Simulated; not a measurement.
# PdSb2, PBE: a self-consistent calculation at fixed positions

Program: an electronic-structure code (development build), plane waves with its own PAW datasets. The cell is a known structure type with other elements put in, then strained and with its atoms displaced. It was generated, and needn't be a real material.

## Input

Lengths are in Å, energies in eV and positions fractional. Keys for the starting density, mixing and convergence are left out.

```yaml
crystal:
  lattice:
    - [4.859655, -0.011841, -0.02833]
    - [-0.011841, 4.571311, -0.020009]
    - [-0.018662, -0.013181, 3.135343]
  atoms:
    - { symbol: Pd, position: [0.036294, 0.990484, 0.05559] }
    - { symbol: Sb, position: [0.961744, 0.564367, 0.500064] }
    - { symbol: Sb, position: [0.572066, 0.969239, 0.391409] }
kpoints:
  mp_grid: { grid: [4, 4, 6], shift: [0.5, 0.5, 0.5] }
magnetization:
  spin_polarized: false
scf:
  occupations: { method: fermi_dirac }
  lower_state_search: "off"
hamiltonian:
  pseudopotentials: { kind: paw }
  xc: pbe
basis:
  ecutwfc: 420
```

## Result

- Free energy: -19940.9367 eV per cell, -6646.9789 eV per atom (its zero depends on the PAW datasets)
- Energy extrapolated to zero smearing: -19940.9125 eV per cell
- Valence electrons: 48
- k-points at the start of the run: 48
- Spin: not polarised

Electrons near each atom are the smooth valence density's integral over a sphere (radii in Å: Pd 1.40, Sb 1.40). The spheres may overlap, only waves up to 11 Å⁻¹ are summed, and the values aren't ionic charges.

| Atom | Electrons |
|---|---|
| Pd 1 | 17.60 |
| Sb 2 | 13.30 |
| Sb 3 | 13.22 |

Long-wave Fourier components of the smooth valence density, as its integral over the cell times exp(-iG·r), in electrons:

| h k l | d, Å | Re | Im |
|---|---|---|---|
| 1 0 0 | 4.859 | 15.5 | 4.63 |
| 0 1 0 | 4.571 | 15.4 | 7.68 |
| 1 -1 0 | 3.338 | -3.27 | -3.58 |
| 1 1 0 | 3.321 | -6.30 | 1.99 |
| 0 0 1 | 3.135 | -5.00 | -9.92 |
| 1 0 -1 | 2.649 | 6.02 | -7.75 |
| 1 0 1 | 2.620 | 8.68 | -5.78 |
| 0 1 -1 | 2.596 | 9.67 | 4.75 |
| 0 1 1 | 2.575 | 11.9 | -11.9 |
| 2 0 0 | 2.430 | 19.5 | -6.53 |
| 1 1 -1 | 2.296 | 19.6 | -4.91 |
| 1 -1 -1 | 2.287 | 15.9 | -1.93 |
| 0 2 0 | 2.286 | 19.8 | -1.23 |
| 1 -1 1 | 2.283 | 19.3 | -0.98 |

This state isn't known to be the ground state.
